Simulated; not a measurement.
# O2, r2SCAN: a self-consistent calculation at fixed positions

Program: an electronic-structure code (development build), plane waves with its own PAW datasets. The cell matches entry 2106196 of the Crystallography Open Database, at 0.963 times its volume per atom.

## Input

Lengths are in Å, energies in eV and positions fractional. Keys for the starting density, mixing and convergence are left out.

```yaml
crystal:
  lattice:
    - [2.88074766, 1.26782519, 0.0]
    - [2.88074766, -1.26782519, 0.0]
    - [0.0, 0.0, -11.92980059]
  atoms:
    - { symbol: O, position: [0.829, 0.829, 0.75] }
    - { symbol: O, position: [0.171, 0.171, 0.25] }
kpoints:
  mp_grid: { grid: [8, 8, 2], shift: [0.5, 0.5, 0.5] }
magnetization:
  spin_polarized: false
scf:
  occupations: { method: fermi_dirac }
  lower_state_search: "off"
hamiltonian:
  pseudopotentials: { kind: paw }
  xc: r2scan
basis:
  ecutwfc: 500
```

## Result

- Free energy: -1123.1923 eV per cell, -561.5962 eV per atom (its zero depends on the PAW datasets)
- Energy extrapolated to zero smearing: -1123.0468 eV per cell
- Valence electrons: 12
- k-points at the start of the run: 20
- Spin: not polarised

Electrons near each atom are the smooth valence density's integral over a sphere (radii in Å: O 0.95). The spheres may overlap, only waves up to 11 Å⁻¹ are summed, and the values aren't ionic charges.

| Atom | Electrons |
|---|---|
| O 1 | 4.98 |
| O 2 | 4.98 |

Long-wave Fourier components of the smooth valence density, as its integral over the cell times exp(-iG·r), in electrons:

| h k l | d, Å | Re | Im |
|---|---|---|---|
| 0 0 2 | 5.965 | -10.8 | 0.00 |
| 0 0 4 | 2.982 | 8.20 | 0.00 |
| 1 1 0 | 2.881 | -4.41 | 0.00 |
| 1 1 1 | 2.800 | -6.62 | 0.00 |
| 1 1 -1 | 2.800 | 6.62 | 0.00 |
| 1 1 2 | 2.594 | 4.05 | 0.00 |
| 1 1 -2 | 2.594 | 4.05 | 0.00 |
| 1 1 3 | 2.333 | 5.60 | 0.00 |
| 1 1 -3 | 2.333 | -5.60 | 0.00 |
| 0 1 0 | 2.321 | 3.20 | 0.00 |
| 1 0 0 | 2.321 | 3.20 | 0.00 |
| 0 1 1 | 2.278 | -5.79 | 0.00 |
| 0 1 -1 | 2.278 | 5.79 | 0.00 |
| 1 0 1 | 2.278 | -5.79 | 0.00 |

This state isn't known to be the ground state.
